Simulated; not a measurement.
# Fe, r2SCANh: a self-consistent calculation at fixed positions

Program: an electronic-structure code (development build), plane waves with its own PAW datasets. The cell is a known structure type with other elements put in, at an estimated volume. It was generated, and needn't be a real material.

## Input

Lengths are in Å, energies in eV and positions fractional. Keys for the starting density, mixing and convergence are left out.

```yaml
crystal:
  lattice:
    - [-1.4249, 1.4249, 1.4249]
    - [1.4249, -1.4249, 1.4249]
    - [1.4249, 1.4249, -1.4249]
  atoms:
    - { symbol: Fe, position: [0.0, 0.0, 0.0], spin: 4.0 }
kpoints:
  mp_grid: { grid: [5, 5, 5], shift: [0, 0, 0] }
magnetization:
  spin_polarized: true
scf:
  occupations: { method: fermi_dirac }
hamiltonian:
  pseudopotentials: { kind: paw }
  xc: r2scanh
basis:
  ecutwfc: 500
```

## Result

The hybrid ran on the mesh above. Its free energy and density were then corrected to a 9×9×9 mesh, by adding the change that an r2SCAN run showed between the two meshes.

- Free energy: -4484.9794 eV per cell, -4484.9794 eV per atom (its zero depends on the PAW datasets)
- Valence electrons: 16
- k-points at the start of the run: 10
- Spin: collinear
- Total spin moment of the cell: about 2.7 μB

Electrons near each atom are the smooth valence density's integral over a sphere (radii in Å: Fe 1.40). The spheres may overlap, only waves up to 11 Å⁻¹ are summed, and the values aren't ionic charges. The spin moments are the program's own, from other spheres that don't overlap.

| Atom | Electrons | Spin moment, μB |
|---|---|---|
| Fe 1 | 15.94 | 3.05 |

Long-wave Fourier components of the smooth valence density, as its integral over the cell times exp(-iG·r), in electrons:

| h k l | d, Å | Re | Im |
|---|---|---|---|
| 0 0 1 | 2.015 | 8.41 | 0.00 |
| 0 1 0 | 2.015 | 8.41 | 0.00 |
| 0 1 -1 | 2.015 | 8.41 | 0.00 |
| 1 0 0 | 2.015 | 8.41 | 0.00 |
| 1 0 -1 | 2.015 | 8.41 | 0.00 |
| 1 -1 0 | 2.015 | 8.41 | 0.00 |
| 1 1 -1 | 1.425 | 5.49 | 0.00 |
| 1 -1 1 | 1.425 | 5.49 | 0.00 |
| 1 -1 -1 | 1.425 | 5.49 | 0.00 |
| 0 2 -1 | 1.163 | 3.73 | 0.00 |
| 1 1 0 | 1.163 | 3.73 | 0.00 |
| 1 1 -2 | 1.163 | 3.73 | 0.00 |
| 2 0 -1 | 1.163 | 3.73 | 0.00 |
| 0 1 1 | 1.163 | 3.73 | 0.00 |

This state isn't known to be the ground state.
